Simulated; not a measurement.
# F2Sr2Se2Cu2Au, PBE: a self-consistent calculation at fixed positions

Program: an electronic-structure code (development build), plane waves with its own PAW datasets. The cell is a crystal's, with a point defect. It was generated, and needn't be a real material.

## Input

Lengths are in Å, energies in eV and positions fractional. Keys for the starting density, mixing and convergence are left out.

```yaml
crystal:
  lattice:
    - [4.351898, -0.04532, 0.059361]
    - [-0.04532, 4.320338, 0.012827]
    - [0.129182, 0.027915, 9.266326]
  atoms:
    - { symbol: F, position: [0.248664, 0.746344, 0.498579] }
    - { symbol: F, position: [0.753505, 0.25697, 0.501955] }
    - { symbol: Sr, position: [0.247889, 0.250708, 0.154799] }
    - { symbol: Sr, position: [0.748, 0.75164, 0.839591] }
    - { symbol: Se, position: [0.249014, 0.250442, 0.669178] }
    - { symbol: Se, position: [0.743314, 0.75761, 0.327922] }
    - { symbol: Cu, position: [0.258529, 0.749368, 0.997869] }
    - { symbol: Cu, position: [0.750832, 0.253325, 0.001094] }
    - { symbol: Au, position: [0.100352, 0.445231, 0.472319] }
kpoints:
  mp_grid: { grid: [4, 4, 2], shift: [0.5, 0.0, 0.5] }
magnetization:
  spin_polarized: false
scf:
  occupations: { method: fermi_dirac }
  lower_state_search: "off"
hamiltonian:
  pseudopotentials: { kind: paw }
  xc: pbe
basis:
  ecutwfc: 420
```

## Result

- Free energy: -46028.1701 eV per cell, -5114.2411 eV per atom (its zero depends on the PAW datasets)
- Energy extrapolated to zero smearing: -46028.0865 eV per cell
- Valence electrons: 123
- k-points at the start of the run: 16
- Spin: not polarised

Electrons near each atom are the smooth valence density's integral over a sphere (radii in Å: F 0.96, Sr 1.40, Se 1.40, Cu 1.40, Au 1.40). The spheres may overlap, only waves up to 11 Å⁻¹ are summed, and the values aren't ionic charges.

| Atom | Electrons |
|---|---|
| F 1 | 7.55 |
| F 2 | 6.93 |
| Sr 3 | 8.28 |
| Sr 4 | 8.23 |
| Se 5 | 15.43 |
| Se 6 | 14.98 |
| Cu 7 | 18.57 |
| Cu 8 | 18.56 |
| Au 9 | 20.90 |

Long-wave Fourier components of the smooth valence density, as its integral over the cell times exp(-iG·r), in electrons:

| h k l | d, Å | Re | Im |
|---|---|---|---|
| 0 0 1 | 9.264 | 0.80 | -2.93 |
| 0 0 2 | 4.632 | 40.4 | 4.88 |
| 1 0 0 | 4.350 | 10.8 | -8.59 |
| 0 1 0 | 4.320 | -14.0 | -5.11 |
| 1 0 1 | 3.980 | -0.96 | 6.60 |
| 0 1 1 | 3.925 | 23.7 | 6.60 |
| 0 1 -1 | 3.905 | 1.48 | 3.00 |
| 1 0 -1 | 3.896 | -22.6 | 9.66 |
| 1 0 2 | 3.216 | -16.2 | -4.60 |
| 0 1 2 | 3.169 | -39.0 | -7.92 |
| 0 1 -2 | 3.149 | 15.7 | -1.12 |
| 1 0 -2 | 3.128 | 33.0 | -9.93 |
| 1 -1 0 | 3.098 | -15.3 | 11.7 |
| 0 0 3 | 3.088 | 21.1 | -5.45 |

This state isn't known to be the ground state.
